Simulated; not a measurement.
# Cu2Al2S3, PBE: a self-consistent calculation at fixed positions

Program: an electronic-structure code (development build), plane waves with its own PAW datasets. The cell is a crystal's, with a point defect. It was generated, and needn't be a real material.

## Input

Lengths are in Å, energies in eV and positions fractional. Keys for the starting density, mixing and convergence are left out.

```yaml
crystal:
  lattice:
    - [0.07262, 5.415446, -0.008588]
    - [5.374423, 0.07262, 0.015899]
    - [2.707955, 2.75244, -5.315338]
  atoms:
    - { symbol: Cu, position: [0.045571, 0.993173, 0.01448] }
    - { symbol: Cu, position: [0.701774, 0.233831, 0.547108] }
    - { symbol: Al, position: [0.553407, 0.482712, 0.014316] }
    - { symbol: Al, position: [0.218707, 0.776107, 0.538984] }
    - { symbol: S, position: [0.39749, 0.386997, 0.75369] }
    - { symbol: S, position: [0.924958, 0.887681, 0.705432] }
    - { symbol: S, position: [0.112032, 0.662872, 0.266665] }
kpoints:
  mp_grid: { grid: [4, 4, 4], shift: [0.0, 0.0, 0.0] }
magnetization:
  spin_polarized: false
scf:
  occupations: { method: gaussian, width: 0.2514 }
  lower_state_search: "off"
hamiltonian:
  pseudopotentials: { kind: paw }
  xc: pbe
basis:
  ecutwfc: 420
```

## Result

- Free energy: -17030.4666 eV per cell, -2432.9238 eV per atom (its zero depends on the PAW datasets)
- Energy extrapolated to zero smearing: -17030.4640 eV per cell
- Valence electrons: 62
- k-points at the start of the run: 36
- Spin: not polarised

Electrons near each atom are the smooth valence density's integral over a sphere (radii in Å: Cu 1.40, Al 1.40, S 1.32). The spheres may overlap, only waves up to 11 Å⁻¹ are summed, and the values aren't ionic charges.

| Atom | Electrons |
|---|---|
| Cu 1 | 18.68 |
| Cu 2 | 18.63 |
| Al 3 | 1.80 |
| Al 4 | 2.88 |
| S 5 | 5.59 |
| S 6 | 5.74 |
| S 7 | 5.53 |

Long-wave Fourier components of the smooth valence density, as its integral over the cell times exp(-iG·r), in electrons:

| h k l | d, Å | Re | Im |
|---|---|---|---|
| 0 0 1 | 5.319 | -0.95 | 8.08 |
| 1 0 1 | 4.831 | 10.9 | -24.4 |
| 1 0 0 | 4.819 | 13.9 | 6.89 |
| 0 1 0 | 4.807 | 15.1 | -11.1 |
| 0 1 1 | 4.784 | 21.1 | 15.2 |
| 1 1 1 | 3.866 | -4.47 | -6.79 |
| 1 -1 0 | 3.763 | 3.07 | -11.4 |
| 1 1 0 | 3.130 | 31.2 | 10.5 |
| 1 1 2 | 3.124 | 27.6 | -17.6 |
| 1 -1 1 | 3.082 | 28.4 | 0.67 |
| 1 -1 -1 | 3.063 | 27.4 | -3.94 |
| 1 0 2 | 2.971 | 15.9 | 8.34 |
| 0 1 -1 | 2.968 | 5.84 | 12.7 |
| 1 0 -1 | 2.962 | 22.0 | -12.8 |

This state isn't known to be the ground state.
